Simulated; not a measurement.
# Bi4I4S4, a composed functional: a self-consistent calculation at fixed positions

Program: an electronic-structure code (development build), plane waves with its own PAW datasets. The cell is strained, with displaced atoms. It was generated, and needn't be a real material.

## Input

Lengths are in Å, energies in eV and positions fractional. Keys for the starting density, mixing and convergence are left out.

```yaml
crystal:
  lattice:
    - [8.771303, -0.139848, 0.011892]
    - [-0.167785, 10.113924, -0.189506]
    - [0.00582, -0.077296, 4.148784]
  atoms:
    - { symbol: Bi, position: [0.111455, 0.124793, 0.285749] }
    - { symbol: Bi, position: [0.854131, 0.874249, 0.73738] }
    - { symbol: Bi, position: [0.613559, 0.378175, 0.219882] }
    - { symbol: Bi, position: [0.371893, 0.642255, 0.754684] }
    - { symbol: I, position: [0.486528, 0.830061, 0.268014] }
    - { symbol: I, position: [0.518371, 0.178471, 0.76718] }
    - { symbol: I, position: [0.991803, 0.670331, 0.302504] }
    - { symbol: I, position: [0.026533, 0.325785, 0.742874] }
    - { symbol: S, position: [0.838417, 0.045194, 0.27351] }
    - { symbol: S, position: [0.183727, 0.961337, 0.7665] }
    - { symbol: S, position: [0.321375, 0.458201, 0.231445] }
    - { symbol: S, position: [0.669723, 0.543466, 0.690358] }
kpoints:
  mp_grid: { grid: [2, 2, 4], shift: [0.5, 0.5, 0.5] }
magnetization:
  spin_polarized: false
scf:
  occupations: { method: methfessel_paxton, width: 0.0626 }
  lower_state_search: "off"
hamiltonian:
  pseudopotentials: { kind: paw }
  xc: { exchange: { pbe: 0.63, slater: 0.37 }, correlation: lyp }
basis:
  ecutwfc: 420
```

## Result

- Free energy: -82172.6383 eV per cell, -6847.7199 eV per atom (its zero depends on the PAW datasets)
- Energy extrapolated to zero smearing: -82172.6383 eV per cell
- Valence electrons: 152
- k-points at the start of the run: 8
- Spin: not polarised

Electrons near each atom are the smooth valence density's integral over a sphere (radii in Å: Bi 1.40, I 1.40, S 1.32). The spheres may overlap, only waves up to 11 Å⁻¹ are summed, and the values aren't ionic charges.

| Atom | Electrons |
|---|---|
| Bi 1 | 12.78 |
| Bi 2 | 12.63 |
| Bi 3 | 12.74 |
| Bi 4 | 12.65 |
| I 5 | 15.12 |
| I 6 | 15.13 |
| I 7 | 15.07 |
| I 8 | 15.13 |
| S 9 | 5.32 |
| S 10 | 5.18 |
| S 11 | 5.19 |
| S 12 | 5.24 |

Long-wave Fourier components of the smooth valence density, as its integral over the cell times exp(-iG·r), in electrons:

| h k l | d, Å | Re | Im |
|---|---|---|---|
| 0 1 0 | 10.105 | 0.52 | 0.48 |
| 1 0 0 | 8.768 | -0.99 | -0.74 |
| 1 -1 0 | 6.731 | 6.55 | 3.22 |
| 1 1 0 | 6.519 | 5.76 | 0.08 |
| 0 2 0 | 5.052 | -18.1 | 0.31 |
| 1 -2 0 | 4.440 | 19.6 | 5.88 |
| 2 0 0 | 4.384 | 41.6 | -3.53 |
| 1 2 0 | 4.317 | -15.8 | -2.16 |
| 0 0 1 | 4.147 | -6.75 | 0.90 |
| 2 -1 0 | 4.070 | 33.2 | 6.65 |
| 2 1 0 | 3.975 | -35.6 | -1.74 |
| 0 1 -1 | 3.887 | -11.6 | -6.25 |
| 0 1 1 | 3.787 | 10.0 | -5.04 |
| 1 0 1 | 3.751 | -7.85 | -1.21 |

This state isn't known to be the ground state.
